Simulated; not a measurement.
# Nd3Pd3Tl3, PBE: a self-consistent calculation at fixed positions

Program: an electronic-structure code (development build), plane waves with its own PAW datasets. The cell is a known structure type with other elements put in, at an estimated volume. It was generated, and needn't be a real material.

## Input

Lengths are in Å, energies in eV and positions fractional. Keys for the starting density, mixing and convergence are left out.

```yaml
crystal:
  lattice:
    - [3.939659, 6.823689, 0.0]
    - [-3.939659, 6.823689, 0.0]
    - [0.0, 0.0, 3.979979]
  atoms:
    - { symbol: Nd, position: [0.585, 0.415, 0.5] }
    - { symbol: Nd, position: [0.415, 0.0, 0.5] }
    - { symbol: Nd, position: [0.0, 0.585, 0.5] }
    - { symbol: Pd, position: [0.0, 0.0, 0.5] }
    - { symbol: Pd, position: [0.3333, 0.3334, 0.0] }
    - { symbol: Pd, position: [0.6667, 0.6666, 0.0] }
    - { symbol: Tl, position: [0.245, 0.755, 0.0] }
    - { symbol: Tl, position: [0.755, 0.0, 0.0] }
    - { symbol: Tl, position: [0.0, 0.245, 0.0] }
kpoints:
  mp_grid: { grid: [3, 3, 5], shift: [0.0, 0.0, 0.5] }
magnetization:
  spin_polarized: false
scf:
  occupations: { method: fermi_dirac, width: 0.0653 }
  lower_state_search: "off"
hamiltonian:
  pseudopotentials: { kind: paw }
  xc: pbe
basis:
  ecutwfc: 420
```

## Result

- Free energy: -77244.0490 eV per cell, -8582.6721 eV per atom (its zero depends on the PAW datasets)
- Energy extrapolated to zero smearing: -77243.5182 eV per cell
- Valence electrons: 135
- k-points at the start of the run: 12
- Spin: not polarised

Electrons near each atom are the smooth valence density's integral over a sphere (radii in Å: Nd 1.40, Pd 1.40, Tl 1.40). The spheres may overlap, only waves up to 11 Å⁻¹ are summed, and the values aren't ionic charges.

| Atom | Electrons |
|---|---|
| Nd 1 | 11.50 |
| Nd 2 | 11.50 |
| Nd 3 | 11.50 |
| Pd 4 | 17.39 |
| Pd 5 | 17.27 |
| Pd 6 | 17.27 |
| Tl 7 | 11.42 |
| Tl 8 | 11.41 |
| Tl 9 | 11.42 |

Long-wave Fourier components of the smooth valence density, as its integral over the cell times exp(-iG·r), in electrons:

| h k l | d, Å | Re | Im |
|---|---|---|---|
| 0 1 0 | 6.824 | 3.53 | 0.00 |
| 1 0 0 | 6.824 | 3.54 | 0.00 |
| 1 1 0 | 6.824 | 3.54 | 0.00 |
| 0 0 1 | 3.980 | 14.4 | 0.00 |
| 1 2 0 | 3.940 | 22.7 | 0.68 |
| 1 -1 0 | 3.940 | 22.7 | 0.68 |
| 2 1 0 | 3.940 | 22.7 | -0.68 |
| 0 1 1 | 3.438 | -11.9 | 0.00 |
| 0 1 -1 | 3.438 | -11.9 | 0.00 |
| 1 0 1 | 3.438 | -11.9 | 0.00 |
| 1 0 -1 | 3.438 | -11.9 | 0.00 |
| 1 1 1 | 3.438 | -11.9 | 0.00 |
| 1 1 -1 | 3.438 | -11.9 | 0.00 |
| 0 2 0 | 3.412 | 7.03 | 0.00 |

This state isn't known to be the ground state.
